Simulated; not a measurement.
# Zn2Ti4O8, LDA: a self-consistent calculation at fixed positions

Program: an electronic-structure code (development build), plane waves with its own PAW datasets. The cell is a known structure type with other elements put in, at an estimated volume. It was generated, and needn't be a real material.

## Input

Lengths are in Å, energies in eV and positions fractional. Keys for the starting density, mixing and convergence are left out.

```yaml
crystal:
  lattice:
    - [0.0, 4.35844284, 4.35844284]
    - [4.35844284, 0.0, 4.35844284]
    - [4.35844284, 4.35844284, 0.0]
  atoms:
    - { symbol: Zn, position: [0.0, 0.0, 0.0] }
    - { symbol: Zn, position: [0.25, 0.25, 0.25] }
    - { symbol: Ti, position: [0.625, 0.625, 0.625] }
    - { symbol: Ti, position: [0.125, 0.625, 0.625] }
    - { symbol: Ti, position: [0.625, 0.625, 0.125] }
    - { symbol: Ti, position: [0.625, 0.125, 0.625] }
    - { symbol: O, position: [0.375, 0.375, 0.375] }
    - { symbol: O, position: [0.375, 0.875, 0.875] }
    - { symbol: O, position: [0.375, 0.375, 0.875] }
    - { symbol: O, position: [0.875, 0.375, 0.875] }
    - { symbol: O, position: [0.875, 0.375, 0.375] }
    - { symbol: O, position: [0.875, 0.875, 0.875] }
    - { symbol: O, position: [0.375, 0.875, 0.375] }
    - { symbol: O, position: [0.875, 0.875, 0.375] }
kpoints:
  mp_grid: { grid: [4, 4, 4], shift: [0.0, 0.0, 0.0] }
magnetization:
  spin_polarized: false
scf:
  occupations: { method: methfessel_paxton, width: 0.0599 }
  lower_state_search: "off"
hamiltonian:
  pseudopotentials: { kind: paw }
  xc: lda
basis:
  ecutwfc: 420
```

## Result

- Free energy: -20748.6518 eV per cell, -1482.0466 eV per atom (its zero depends on the PAW datasets)
- Energy extrapolated to zero smearing: -20748.6521 eV per cell
- Valence electrons: 120
- k-points at the start of the run: 8
- Spin: not polarised

Electrons near each atom are the smooth valence density's integral over a sphere (radii in Å: Zn 1.40, Ti 1.40, O 0.95). The spheres may overlap, only waves up to 11 Å⁻¹ are summed, and the values aren't ionic charges.

| Atom | Electrons |
|---|---|
| Zn 1 | 12.32 |
| Zn 2 | 12.32 |
| Ti 3 | 10.98 |
| Ti 4 | 10.98 |
| Ti 5 | 10.98 |
| Ti 6 | 10.98 |
| O 7 | 5.64 |
| O 8 | 5.64 |
| O 9 | 5.64 |
| O 10 | 5.64 |
| O 11 | 5.64 |
| O 12 | 5.64 |
| O 13 | 5.64 |
| O 14 | 5.64 |

Long-wave Fourier components of the smooth valence density, as its integral over the cell times exp(-iG·r), in electrons:

| h k l | d, Å | Re | Im |
|---|---|---|---|
| 0 0 1 | 5.033 | -3.34 | 3.34 |
| 0 1 0 | 5.033 | -3.34 | 3.34 |
| 1 0 0 | 5.033 | -3.34 | 3.34 |
| 1 1 1 | 5.033 | -3.34 | -3.34 |
| 0 1 -1 | 3.082 | 17.0 | 0.00 |
| 1 0 -1 | 3.082 | 17.0 | 0.00 |
| 1 1 2 | 3.082 | 17.0 | 0.00 |
| 1 2 1 | 3.082 | 17.0 | 0.00 |
| 1 -1 0 | 3.082 | 17.0 | 0.00 |
| 2 1 1 | 3.082 | 17.0 | 0.00 |
| 0 1 2 | 2.628 | 16.9 | 16.9 |
| 0 2 1 | 2.628 | 16.9 | 16.9 |
| 1 0 2 | 2.628 | 16.9 | 16.9 |
| 1 2 2 | 2.628 | 16.9 | -16.9 |

This state isn't known to be the ground state.
